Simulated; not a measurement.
# Sb2Mn2, PBE: a self-consistent calculation at fixed positions

Program: an electronic-structure code (development build), plane waves with its own PAW datasets. The cell matches entry 1539183 of the Crystallography Open Database, at 1.000 times its volume per atom.

## Input

Lengths are in Å, energies in eV and positions fractional. Keys for the starting density, mixing and convergence are left out.

```yaml
crystal:
  lattice:
    - [4.15774457, 0.0, 0.0]
    - [-2.07887229, 3.60071482, 0.0]
    - [0.0, 0.0, 5.76603258]
  atoms:
    - { symbol: Sb, position: [0.3333, 0.6667, 0.25] }
    - { symbol: Sb, position: [0.6666, 0.3333, 0.75] }
    - { symbol: Mn, position: [0.0, 0.0, 0.0], spin: 4.5 }
    - { symbol: Mn, position: [0.0, 0.0, 0.5], spin: 4.5 }
kpoints:
  mp_grid: { grid: [5, 5, 3], shift: [0.0, 0.0, 0.5] }
magnetization:
  spin_polarized: true
scf:
  occupations: { method: fermi_dirac }
hamiltonian:
  pseudopotentials: { kind: paw }
  xc: pbe
basis:
  ecutwfc: 420
```

## Result

- Free energy: -20766.6681 eV per cell, -5191.6670 eV per atom (its zero depends on the PAW datasets)
- Energy extrapolated to zero smearing: -20766.6348 eV per cell
- Valence electrons: 60
- k-points at the start of the run: 18
- Spin: collinear
- Total spin moment of the cell: about 6.6 μB

Electrons near each atom are the smooth valence density's integral over a sphere (radii in Å: Sb 1.40, Mn 1.40). The spheres may overlap, only waves up to 11 Å⁻¹ are summed, and the values aren't ionic charges. The spin moments are the program's own, from other spheres that don't overlap.

| Atom | Electrons | Spin moment, μB |
|---|---|---|
| Sb 1 | 13.16 | -0.13 |
| Sb 2 | 13.16 | -0.13 |
| Mn 3 | 14.23 | 3.39 |
| Mn 4 | 14.23 | 3.39 |

Long-wave Fourier components of the smooth valence density, as its integral over the cell times exp(-iG·r), in electrons:

| h k l | d, Å | Re | Im |
|---|---|---|---|
| 0 1 0 | 3.601 | 12.7 | 0.00 |
| 1 -1 0 | 3.601 | 12.7 | 0.00 |
| 1 0 0 | 3.601 | 12.7 | 0.00 |
| 0 1 1 | 3.054 | 15.6 | 0.00 |
| 0 1 -1 | 3.054 | -15.6 | 0.00 |
| 1 0 1 | 3.054 | -15.6 | 0.00 |
| 1 0 -1 | 3.054 | 15.6 | 0.00 |
| 1 -1 1 | 3.054 | 15.6 | 0.00 |
| 1 -1 -1 | 3.054 | -15.6 | 0.00 |
| 0 0 2 | 2.883 | 2.95 | 0.00 |
| 0 1 2 | 2.251 | 23.4 | 0.00 |
| 0 1 -2 | 2.251 | 23.4 | 0.00 |
| 1 0 2 | 2.251 | 23.4 | 0.00 |
| 1 0 -2 | 2.251 | 23.4 | 0.00 |

This state isn't known to be the ground state.
